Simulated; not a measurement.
# O4Ta4N4, r2SCAN: a self-consistent calculation at fixed positions

Program: an electronic-structure code (development build), plane waves with its own PAW datasets. The cell is a slab in vacuum. It was generated, and needn't be a real material.

## Input

Lengths are in Å, energies in eV and positions fractional. Keys for the starting density, mixing and convergence are left out.

```yaml
crystal:
  lattice:
    - [5.328631, 0.0, 0.0]
    - [-0.853495, -7.266073, 0.0]
    - [0.0, 0.0, 11.247131]
  atoms:
    - { symbol: O, position: [0.326567, 0.454358, 0.069743] }
    - { symbol: O, position: [0.131844, 0.099931, 0.192838] }
    - { symbol: O, position: [0.6008, 0.048808, 0.250878] }
    - { symbol: O, position: [0.806085, 0.363802, 0.129542] }
    - { symbol: Ta, position: [0.142193, 0.421215, 0.242971] }
    - { symbol: Ta, position: [0.239655, 0.862379, 0.217235] }
    - { symbol: Ta, position: [0.75598, 0.091256, 0.091847] }
    - { symbol: Ta, position: [0.671535, 0.621491, 0.117296] }
    - { symbol: "N", position: [0.46811, 0.84713, 0.062697] }
    - { symbol: "N", position: [0.956873, 0.622865, 0.269315] }
    - { symbol: "N", position: [0.468849, 0.63223, 0.263658] }
    - { symbol: "N", position: [0.958273, 0.83986, 0.065166] }
kpoints:
  mp_grid: { grid: [4, 3, 1], shift: [0.0, 0.5, 0.0] }
magnetization:
  spin_polarized: false
scf:
  occupations: { method: fermi_dirac }
  lower_state_search: "off"
hamiltonian:
  pseudopotentials: { kind: paw }
  xc: r2scan
basis:
  ecutwfc: 500
```

## Result

- Free energy: -43592.1435 eV per cell, -3632.6786 eV per atom (its zero depends on the PAW datasets)
- Energy extrapolated to zero smearing: -43592.1314 eV per cell
- Valence electrons: 96
- k-points at the start of the run: 7
- Spin: not polarised

Electrons near each atom are the smooth valence density's integral over a sphere (radii in Å: O 0.95, Ta 1.40, N 1.02). The spheres may overlap, only waves up to 11 Å⁻¹ are summed, and the values aren't ionic charges.

| Atom | Electrons |
|---|---|
| O 1 | 5.58 |
| O 2 | 5.74 |
| O 3 | 5.63 |
| O 4 | 5.78 |
| Ta 5 | 11.20 |
| Ta 6 | 11.22 |
| Ta 7 | 11.08 |
| Ta 8 | 11.30 |
| N 9 | 4.80 |
| N 10 | 4.95 |
| N 11 | 4.90 |
| N 12 | 4.75 |

Long-wave Fourier components of the smooth valence density, as the integral over the cell of the density times exp(-iG·r), in electrons:

| h k l | d, Å | Re | Im |
|---|---|---|---|
| 0 0 1 | 11.247 | 41.8 | -70.7 |
| 0 1 0 | 7.266 | -1.81 | 8.98 |
| 0 1 1 | 6.103 | 8.03 | 5.63 |
| 0 1 -1 | 6.103 | -3.49 | 0.44 |
| 0 0 2 | 5.624 | -23.6 | -42.8 |
| 1 0 0 | 5.292 | 0.79 | 0.99 |
| 1 0 1 | 4.789 | -6.31 | 6.18 |
| 1 0 -1 | 4.789 | 1.55 | 11.8 |
| 1 -1 0 | 4.537 | -5.07 | 10.2 |
| 0 1 2 | 4.447 | 3.28 | -3.20 |
| 0 1 -2 | 4.447 | 2.22 | 1.10 |
| 1 -1 1 | 4.208 | 8.82 | 12.0 |
| 1 -1 -1 | 4.208 | -2.82 | -1.15 |
| 1 1 0 | 4.058 | 1.79 | -3.40 |

This state isn't known to be the ground state.
